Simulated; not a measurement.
# SnCo2Hf, r2SCAN: a self-consistent calculation at fixed positions

Program: an electronic-structure code (development build), plane waves with its own PAW datasets. The cell is a known structure type with other elements put in, at an estimated volume. It was generated, and needn't be a real material.

## Input

Lengths are in Å, energies in eV and positions fractional. Keys for the starting density, mixing and convergence are left out.

```yaml
crystal:
  lattice:
    - [0.0, 3.125824, 3.125824]
    - [3.125824, 0.0, 3.125824]
    - [3.125824, 3.125824, 0.0]
  atoms:
    - { symbol: Sn, position: [0.0, 0.0, 0.0] }
    - { symbol: Co, position: [0.25, 0.25, 0.25] }
    - { symbol: Co, position: [0.75, 0.75, 0.75] }
    - { symbol: Hf, position: [0.5, 0.5, 0.5] }
kpoints:
  mp_grid: { grid: [5, 5, 5], shift: [0.0, 0.0, 0.0] }
magnetization:
  spin_polarized: false
scf:
  occupations: { method: fermi_dirac }
  lower_state_search: "off"
hamiltonian:
  pseudopotentials: { kind: paw }
  xc: r2scan
basis:
  ecutwfc: 500
```

## Result

- Free energy: -32035.6401 eV per cell, -8008.9100 eV per atom (its zero depends on the PAW datasets)
- Energy extrapolated to zero smearing: -32035.5621 eV per cell
- Valence electrons: 74
- k-points at the start of the run: 10
- Spin: not polarised

Electrons near each atom are the smooth valence density's integral over a sphere (radii in Å: Sn 1.40, Co 1.39, Hf 1.40). The spheres may overlap, only waves up to 11 Å⁻¹ are summed, and the values aren't ionic charges.

| Atom | Electrons |
|---|---|
| Sn 1 | 12.40 |
| Co 2 | 16.85 |
| Co 3 | 16.85 |
| Hf 4 | 23.99 |

Long-wave Fourier components of the smooth valence density, as its integral over the cell times exp(-iG·r), in electrons:

| h k l | d, Å | Re | Im |
|---|---|---|---|
| 0 0 1 | 3.609 | -9.95 | 0.00 |
| 0 1 0 | 3.609 | -9.95 | 0.00 |
| 1 0 0 | 3.609 | -9.95 | 0.00 |
| 1 1 1 | 3.609 | -9.95 | 0.00 |
| 0 1 1 | 3.126 | 0.42 | 0.00 |
| 1 0 1 | 3.126 | 0.42 | 0.00 |
| 1 1 0 | 3.126 | 0.42 | 0.00 |
| 0 1 -1 | 2.210 | 40.2 | 0.00 |
| 1 0 -1 | 2.210 | 40.2 | 0.00 |
| 1 1 2 | 2.210 | 40.2 | 0.00 |
| 1 -1 0 | 2.210 | 40.2 | 0.00 |
| 1 2 1 | 2.210 | 40.2 | 0.00 |
| 2 1 1 | 2.210 | 40.2 | 0.00 |
| 0 1 2 | 1.885 | -6.47 | 0.00 |

This state isn't known to be the ground state.
